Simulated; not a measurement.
# La4S8Cu4, a composed functional: a self-consistent calculation at fixed positions

Program: an electronic-structure code (development build), plane waves with its own PAW datasets. The cell is a slab in vacuum. It was generated, and needn't be a real material.

## Input

Lengths are in Å, energies in eV and positions fractional. Keys for the starting density, mixing and convergence are left out.

```yaml
crystal:
  lattice:
    - [6.981326, 0.0, 0.0]
    - [-1.013606, 6.587643, 0.0]
    - [0.0, 0.0, 23.84390977]
  atoms:
    - { symbol: La, position: [0.198099, 0.823708, 0.48983659] }
    - { symbol: La, position: [0.288417, 0.190513, 0.64351484] }
    - { symbol: La, position: [0.803191, 0.196362, 0.4590587] }
    - { symbol: La, position: [0.707837, 0.818455, 0.61107252] }
    - { symbol: S, position: [0.709645, 0.418544, 0.35648516] }
    - { symbol: S, position: [0.790253, 0.590965, 0.50990367] }
    - { symbol: S, position: [0.303615, 0.593566, 0.59111629] }
    - { symbol: S, position: [0.217739, 0.411735, 0.43935412] }
    - { symbol: Cu, position: [0.438175, 0.399866, 0.51995178] }
    - { symbol: Cu, position: [0.05941, 0.582042, 0.3646366] }
    - { symbol: Cu, position: [0.565027, 0.58453, 0.42706789] }
    - { symbol: Cu, position: [0.939249, 0.399628, 0.58886683] }
    - { symbol: S, position: [0.496666, 0.097739, 0.54373613] }
    - { symbol: S, position: [0.001225, 0.912958, 0.38929322] }
    - { symbol: S, position: [0.493644, 0.895609, 0.40528782] }
    - { symbol: S, position: [0.9992, 0.066424, 0.55729678] }
kpoints:
  mp_grid: { grid: [3, 3, 1], shift: [0.5, 0.0, 0.0] }
magnetization:
  spin_polarized: false
scf:
  occupations: { method: fermi_dirac, width: 0.0236 }
  lower_state_search: "off"
hamiltonian:
  pseudopotentials: { kind: paw }
  xc:
    exchange: { pbe: { weight: 1.0, kappa: 0.746, mu: 0.2512 } }
    correlation: { pbe: { weight: 1.0, beta: 0.0431 } }
efield:
  axis: 3
  dipole_correction: true
basis:
  ecutwfc: 420
```

## Result

- Free energy: -59040.9983 eV per cell, -3690.0624 eV per atom (its zero depends on the PAW datasets)
- Energy extrapolated to zero smearing: -59040.9858 eV per cell
- Valence electrons: 168
- k-points at the start of the run: 5
- Spin: not polarised

Electrons near each atom are the smooth valence density's integral over a sphere (radii in Å: La 1.40, S 1.32, Cu 1.40). The spheres may overlap, only waves up to 11 Å⁻¹ are summed, and the values aren't ionic charges.

| Atom | Electrons |
|---|---|
| La 1 | 8.21 |
| La 2 | 8.14 |
| La 3 | 8.15 |
| La 4 | 8.14 |
| S 5 | 5.13 |
| S 6 | 5.34 |
| S 7 | 5.31 |
| S 8 | 5.30 |
| Cu 9 | 18.65 |
| Cu 10 | 18.19 |
| Cu 11 | 18.56 |
| Cu 12 | 18.24 |
| S 13 | 5.48 |
| S 14 | 5.16 |
| S 15 | 5.22 |
| S 16 | 5.48 |

Long-wave Fourier components of the smooth valence density, as its integral over the cell times exp(-iG·r), in electrons:

| h k l | d, Å | Re | Im |
|---|---|---|---|
| 0 0 1 | 23.844 | -141 | -5.12 |
| 0 0 2 | 11.922 | 76.7 | 6.16 |
| 0 0 3 | 7.948 | -10.5 | -1.38 |
| 1 0 0 | 6.900 | 0.93 | 0.38 |
| 1 0 1 | 6.628 | 6.41 | -3.38 |
| 1 0 -1 | 6.628 | 1.62 | 1.52 |
| 0 1 0 | 6.588 | -46.4 | -2.74 |
| 0 1 1 | 6.350 | 56.2 | 16.3 |
| 0 1 -1 | 6.350 | 21.4 | -8.89 |
| 1 0 2 | 5.972 | -17.9 | 0.15 |
| 1 0 -2 | 5.972 | -13.1 | 2.82 |
| 0 0 4 | 5.961 | -27.8 | -6.60 |
| 0 1 2 | 5.766 | -46.1 | -21.5 |
| 0 1 -2 | 5.766 | 5.76 | 8.42 |

This state isn't known to be the ground state.
